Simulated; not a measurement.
# Sr2Si2Br2, a composed functional: a self-consistent calculation at fixed positions

Program: an electronic-structure code (development build), plane waves with its own PAW datasets. The cell is a known structure type with other elements put in, then strained and with its atoms displaced. It was generated, and needn't be a real material.

## Input

Lengths are in Å, energies in eV and positions fractional. Keys for the starting density, mixing and convergence are left out.

```yaml
crystal:
  lattice:
    - [4.327892, 0.018605, -0.030234]
    - [0.018605, 4.387313, -0.064163]
    - [-0.051811, -0.109955, 7.450388]
  atoms:
    - { symbol: Sr, position: [0.002143, 0.506003, 0.172864] }
    - { symbol: Sr, position: [0.529785, 0.023223, 0.815619] }
    - { symbol: Si, position: [0.993317, 0.018175, 0.042029] }
    - { symbol: Si, position: [0.520037, 0.486922, 0.020268] }
    - { symbol: Br, position: [0.022782, 0.479094, 0.688889] }
    - { symbol: Br, position: [0.489179, 0.974009, 0.31079] }
kpoints:
  mp_grid: { grid: [4, 4, 3], shift: [0.5, 0.5, 0.0] }
magnetization:
  spin_polarized: false
scf:
  occupations: { method: cold, width: 0.0425 }
  lower_state_search: "off"
hamiltonian:
  pseudopotentials: { kind: paw }
  xc: { exchange: { b88: 0.11, slater: 0.89 }, correlation: pbesol }
basis:
  ecutwfc: 420
```

## Result

- Free energy: -13405.7114 eV per cell, -2234.2852 eV per atom (its zero depends on the PAW datasets)
- Energy extrapolated to zero smearing: -13405.7115 eV per cell
- Valence electrons: 42
- k-points at the start of the run: 24
- Spin: not polarised

Electrons near each atom are the smooth valence density's integral over a sphere (radii in Å: Sr 1.40, Si 1.40, Br 1.40). The spheres may overlap, only waves up to 11 Å⁻¹ are summed, and the values aren't ionic charges.

| Atom | Electrons |
|---|---|
| Sr 1 | 8.76 |
| Sr 2 | 8.34 |
| Si 3 | 3.53 |
| Si 4 | 3.52 |
| Br 5 | 6.01 |
| Br 6 | 6.02 |

Long-wave Fourier components of the smooth valence density, as its integral over the cell times exp(-iG·r), in electrons:

| h k l | d, Å | Re | Im |
|---|---|---|---|
| 0 0 1 | 7.447 | 9.38 | -1.03 |
| 0 1 0 | 4.386 | -0.20 | -1.03 |
| 1 0 0 | 4.327 | 0.19 | 0.54 |
| 0 1 -1 | 3.829 | -2.50 | -3.66 |
| 1 0 -1 | 3.764 | 1.17 | 4.45 |
| 0 1 1 | 3.732 | 1.50 | 2.30 |
| 0 0 2 | 3.724 | -9.39 | -1.92 |
| 1 0 1 | 3.720 | -0.32 | -2.31 |
| 1 1 0 | 3.093 | -12.9 | 1.04 |
| 1 -1 0 | 3.068 | -13.0 | 1.09 |
| 1 1 -1 | 2.888 | 1.64 | 1.19 |
| 0 1 -2 | 2.881 | -0.49 | -10.2 |
| 1 -1 1 | 2.847 | -0.88 | -0.81 |
| 1 0 -2 | 2.842 | 1.07 | 10.5 |

This state isn't known to be the ground state.
